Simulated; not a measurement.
# C3H6F2, BLYP: a self-consistent calculation at fixed positions

Program: an electronic-structure code (development build), plane waves with its own PAW datasets. The system is an isolated atom, molecule or cluster in a periodic box.

## Input

Lengths are in Å, energies in eV and positions fractional. Keys for the starting density, mixing and convergence are left out.

```yaml
crystal:
  lattice:
    - [14.600725, 0.0, 0.0]
    - [0.0, 14.345617, 0.0]
    - [0.0, 0.0, 13.861559]
  atoms:
    - { symbol: C, position: [0.58392562, 0.534441116, 0.473785536] }
    - { symbol: C, position: [0.498794838, 0.547220766, 0.534658311] }
    - { symbol: C, position: [0.441262375, 0.459625473, 0.519718511] }
    - { symbol: H, position: [0.622693474, 0.600571386, 0.483493871] }
    - { symbol: H, position: [0.620906483, 0.475181047, 0.501469224] }
    - { symbol: H, position: [0.572143462, 0.525188182, 0.39742634] }
    - { symbol: F, position: [0.450070077, 0.615983837, 0.49601745] }
    - { symbol: H, position: [0.507316035, 0.55569931, 0.60257366] }
    - { symbol: H, position: [0.428466028, 0.441345235, 0.44661786] }
    - { symbol: H, position: [0.377306526, 0.463677845, 0.551712234] }
    - { symbol: F, position: [0.486796073, 0.384016163, 0.554588735] }
kpoints:
  mp_grid: { grid: [1, 1, 1], shift: [0.0, 0.0, 0.0] }
magnetization:
  spin_polarized: false
scf:
  occupations: { method: fermi_dirac }
  lower_state_search: "off"
hamiltonian:
  pseudopotentials: { kind: paw }
  xc: blyp
basis:
  ecutwfc: 420
```

## Result

- Free energy: -2471.6815 eV per cell, -224.6983 eV per atom (its zero depends on the PAW datasets)
- Energy extrapolated to zero smearing: -2471.6815 eV per cell
- Valence electrons: 32
- k-points at the start of the run: 1
- Spin: not polarised

Electrons near each atom are the smooth valence density's integral over a sphere (radii in Å: C 1.06, H 0.66, F 0.96). The spheres may overlap, only waves up to 11 Å⁻¹ are summed, and the values aren't ionic charges.

| Atom | Electrons |
|---|---|
| C 1 | 4.67 |
| C 2 | 5.26 |
| C 3 | 5.04 |
| H 4 | 0.86 |
| H 5 | 0.89 |
| H 6 | 0.89 |
| F 7 | 6.89 |
| H 8 | 1.09 |
| H 9 | 0.93 |
| H 10 | 0.97 |
| F 11 | 6.85 |

Long-wave Fourier components of the smooth valence density, as its integral over the cell times exp(-iG·r), in electrons:

| h k l | d, Å | Re | Im |
|---|---|---|---|
| 1 0 0 | 14.601 | -29.3 | -1.47 |
| 0 1 0 | 14.346 | -27.1 | 1.33 |
| 0 0 1 | 13.862 | -30.3 | 2.73 |
| 1 1 0 | 10.233 | 24.3 | -0.13 |
| 1 -1 0 | 10.233 | 25.0 | 1.85 |
| 1 0 1 | 10.053 | 28.7 | -1.29 |
| 1 0 -1 | 10.053 | 26.7 | 4.26 |
| 0 1 1 | 9.968 | 27.2 | -3.58 |
| 0 1 -1 | 9.968 | 24.0 | 0.62 |
| 1 1 1 | 8.233 | -25.5 | 2.34 |
| 1 1 -1 | 8.233 | -20.6 | -1.82 |
| 1 -1 1 | 8.233 | -22.9 | 0.19 |
| 1 -1 -1 | 8.233 | -24.2 | -4.24 |
| 2 0 0 | 7.300 | 22.3 | 3.37 |

This state isn't known to be the ground state.
